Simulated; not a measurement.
# ScRh3Si, a composed functional: a self-consistent calculation at fixed positions

Program: an electronic-structure code (development build), plane waves with its own PAW datasets. The cell is a known structure type with other elements put in, at an estimated volume. It was generated, and needn't be a real material.

## Input

Lengths are in Å, energies in eV and positions fractional. Keys for the starting density, mixing and convergence are left out.

```yaml
crystal:
  lattice:
    - [4.289374, 0.0, 0.0]
    - [0.0, 4.289374, 0.0]
    - [0.0, 0.0, 4.289374]
  atoms:
    - { symbol: Sc, position: [0.0, 0.0, 0.0] }
    - { symbol: Rh, position: [0.0, 0.5, 0.5] }
    - { symbol: Rh, position: [0.5, 0.0, 0.5] }
    - { symbol: Rh, position: [0.5, 0.5, 0.0] }
    - { symbol: Si, position: [0.5, 0.5, 0.5] }
kpoints:
  mp_grid: { grid: [4, 4, 4], shift: [0.5, 0.5, 0.5] }
magnetization:
  spin_polarized: false
scf:
  occupations: { method: methfessel_paxton, width: 0.0962 }
  lower_state_search: "off"
hamiltonian:
  pseudopotentials: { kind: paw }
  xc:
    exchange: { pbe: { weight: 1.0, kappa: 0.504, mu: 0.1051 } }
    correlation: pbesol
basis:
  ecutwfc: 420
```

## Result

- Free energy: -21690.0996 eV per cell, -4338.0199 eV per atom (its zero depends on the PAW datasets)
- Energy extrapolated to zero smearing: -21690.0996 eV per cell
- Valence electrons: 66
- k-points at the start of the run: 4
- Spin: not polarised

Electrons near each atom are the smooth valence density's integral over a sphere (radii in Å: Sc 1.40, Rh 1.40, Si 1.40). The spheres may overlap, only waves up to 11 Å⁻¹ are summed, and the values aren't ionic charges.

| Atom | Electrons |
|---|---|
| Sc 1 | 9.34 |
| Rh 2 | 16.57 |
| Rh 3 | 16.57 |
| Rh 4 | 16.57 |
| Si 5 | 5.75 |

Long-wave Fourier components of the smooth valence density, as its integral over the cell times exp(-iG·r), in electrons:

| h k l | d, Å | Re | Im |
|---|---|---|---|
| 0 0 1 | 4.289 | -7.58 | 0.00 |
| 0 1 0 | 4.289 | -7.58 | 0.00 |
| 1 0 0 | 4.289 | -7.58 | 0.00 |
| 0 1 1 | 3.033 | -3.43 | 0.00 |
| 0 1 -1 | 3.033 | -3.43 | 0.00 |
| 1 0 1 | 3.033 | -3.43 | 0.00 |
| 1 0 -1 | 3.033 | -3.43 | 0.00 |
| 1 1 0 | 3.033 | -3.43 | 0.00 |
| 1 -1 0 | 3.033 | -3.43 | 0.00 |
| 1 1 1 | 2.477 | 31.1 | 0.00 |
| 1 1 -1 | 2.477 | 31.1 | 0.00 |
| 1 -1 1 | 2.477 | 31.1 | 0.00 |
| 1 -1 -1 | 2.477 | 31.1 | 0.00 |
| 0 0 2 | 2.145 | 26.7 | 0.00 |

This state isn't known to be the ground state.
